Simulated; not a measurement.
# PtCl6, PBE: a self-consistent calculation at fixed positions

Program: an electronic-structure code (development build), plane waves with its own PAW datasets. The cell is a crystal's, with a point defect. It was generated, and needn't be a real material.

## Input

Lengths are in Å, energies in eV and positions fractional. Keys for the starting density, mixing and convergence are left out.

```yaml
crystal:
  lattice:
    - [3.267332, 5.53098, -0.035955]
    - [-3.07318, 5.418887, -0.143057]
    - [0.031705, -3.743003, 5.709628]
  atoms:
    - { symbol: Pt, position: [0.057765, 0.988366, 0.005838] }
    - { symbol: Cl, position: [0.27877, 0.847828, 0.749933] }
    - { symbol: Cl, position: [0.647684, 0.21311, 0.788786] }
    - { symbol: Cl, position: [0.903173, 0.620543, 0.764579] }
    - { symbol: Cl, position: [0.789376, 0.126435, 0.257394] }
    - { symbol: Cl, position: [0.380241, 0.76413, 0.24251] }
    - { symbol: Cl, position: [0.147678, 0.398448, 0.301138] }
kpoints:
  mp_grid: { grid: [4, 4, 3], shift: [0.0, 0.0, 0.5] }
magnetization:
  spin_polarized: false
scf:
  occupations: { method: fermi_dirac, width: 0.0919 }
  lower_state_search: "off"
hamiltonian:
  pseudopotentials: { kind: paw }
  xc: pbe
basis:
  ecutwfc: 420
```

## Result

- Free energy: -19000.3886 eV per cell, -2714.3412 eV per atom (its zero depends on the PAW datasets)
- Energy extrapolated to zero smearing: -19000.2288 eV per cell
- Valence electrons: 60
- k-points at the start of the run: 26
- Spin: not polarised

Electrons near each atom are the smooth valence density's integral over a sphere (radii in Å: Pt 1.40, Cl 1.28). The spheres may overlap, only waves up to 11 Å⁻¹ are summed, and the values aren't ionic charges.

| Atom | Electrons |
|---|---|
| Pt 1 | 16.87 |
| Cl 2 | 6.08 |
| Cl 3 | 6.04 |
| Cl 4 | 6.04 |
| Cl 5 | 6.00 |
| Cl 6 | 6.14 |
| Cl 7 | 6.01 |

Long-wave Fourier components of the smooth valence density, as its integral over the cell times exp(-iG·r), in electrons:

| h k l | d, Å | Re | Im |
|---|---|---|---|
| 0 0 1 | 5.645 | 15.3 | -0.48 |
| 1 0 0 | 5.313 | 14.8 | -5.94 |
| 1 1 -1 | 5.257 | 17.3 | -2.15 |
| 0 1 0 | 5.075 | 14.9 | 2.22 |
| 0 1 -1 | 4.650 | 19.4 | 1.80 |
| 1 0 -1 | 4.625 | 16.0 | -2.17 |
| 1 1 0 | 4.526 | 17.7 | -2.89 |
| 1 1 -2 | 3.404 | 10.1 | -1.03 |
| 1 0 1 | 3.393 | 6.15 | -3.01 |
| 0 1 1 | 3.259 | 8.86 | 1.05 |
| 2 1 -1 | 3.211 | -2.77 | -3.72 |
| 1 -1 0 | 3.167 | -2.02 | -2.09 |
| 1 2 -1 | 3.112 | 4.71 | -2.02 |
| 0 1 -2 | 2.931 | 6.74 | 1.51 |

This state isn't known to be the ground state.
